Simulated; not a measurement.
# Sm4S6, r2SCAN: a self-consistent calculation at fixed positions

Program: an electronic-structure code (development build), plane waves with its own PAW datasets. The cell is a known structure type with other elements put in, at an estimated volume. It was generated, and needn't be a real material.

## Input

Lengths are in Å, energies in eV and positions fractional. Keys for the starting density, mixing and convergence are left out.

```yaml
crystal:
  lattice:
    - [6.999192, 0.0, 0.0]
    - [-3.499596, 6.061478, 0.0]
    - [-3.499596, 2.020489, 6.286315]
  atoms:
    - { symbol: Sm, position: [0.35007, 0.64993, 0.05021] }
    - { symbol: Sm, position: [0.14993, 0.85007, 0.44979] }
    - { symbol: Sm, position: [0.64993, 0.35007, 0.94979] }
    - { symbol: Sm, position: [0.85007, 0.14993, 0.55021] }
    - { symbol: S, position: [0.5526, 0.75, 0.75] }
    - { symbol: S, position: [0.25, 0.0526, 0.75] }
    - { symbol: S, position: [0.9474, 0.4474, 0.75] }
    - { symbol: S, position: [0.4474, 0.25, 0.25] }
    - { symbol: S, position: [0.75, 0.9474, 0.25] }
    - { symbol: S, position: [0.0526, 0.5526, 0.25] }
kpoints:
  mp_grid: { grid: [3, 3, 3], shift: [0.0, 0.0, 0.5] }
magnetization:
  spin_polarized: false
scf:
  occupations: { method: cold, width: 0.027 }
hamiltonian:
  pseudopotentials: { kind: paw }
  xc: r2scan
basis:
  ecutwfc: 500
```

## Result

- Free energy: -38468.6148 eV per cell, -3846.8615 eV per atom (its zero depends on the PAW datasets)
- Energy extrapolated to zero smearing: -38468.6168 eV per cell
- Valence electrons: 100
- k-points at the start of the run: 14 (the crystal's symmetry wasn't imposed)
- Spin: not polarised

Electrons near each atom are the smooth valence density's integral over a sphere (radii in Å: Sm 1.40, S 1.32). The spheres may overlap, only waves up to 11 Å⁻¹ are summed, and the values aren't ionic charges.

| Atom | Electrons |
|---|---|
| Sm 1 | 13.62 |
| Sm 2 | 13.62 |
| Sm 3 | 13.62 |
| Sm 4 | 13.62 |
| S 5 | 5.40 |
| S 6 | 5.41 |
| S 7 | 5.41 |
| S 8 | 5.40 |
| S 9 | 5.41 |
| S 10 | 5.41 |

Long-wave Fourier components of the smooth valence density, as the integral over the cell of the density times exp(-iG·r), in electrons:

| h k l | d, Å | Re | Im |
|---|---|---|---|
| 1 0 -1 | 5.099 | -18.5 | 0.00 |
| 1 -1 0 | 5.099 | -18.5 | 0.00 |
| 0 1 1 | 5.099 | -18.4 | 0.00 |
| 0 1 -1 | 3.721 | -30.7 | 0.00 |
| 1 0 1 | 3.721 | -30.7 | 0.00 |
| 1 -1 -2 | 3.721 | -30.7 | 0.00 |
| 2 -1 -1 | 3.500 | 29.6 | 0.00 |
| 1 1 0 | 3.500 | 29.6 | 0.00 |
| 1 -2 -1 | 3.500 | 29.6 | 0.00 |
| 1 0 -2 | 3.202 | 0.02 | 0.00 |
| 1 -1 1 | 3.202 | -0.02 | 0.00 |
| 0 0 2 | 3.143 | 11.8 | 0.00 |
| 1 1 -1 | 3.058 | -13.9 | 0.00 |
| 1 -2 0 | 3.058 | 13.9 | 0.00 |

This state isn't known to be the ground state. Spin polarisation was switched off, and a magnetic state may lie much lower.
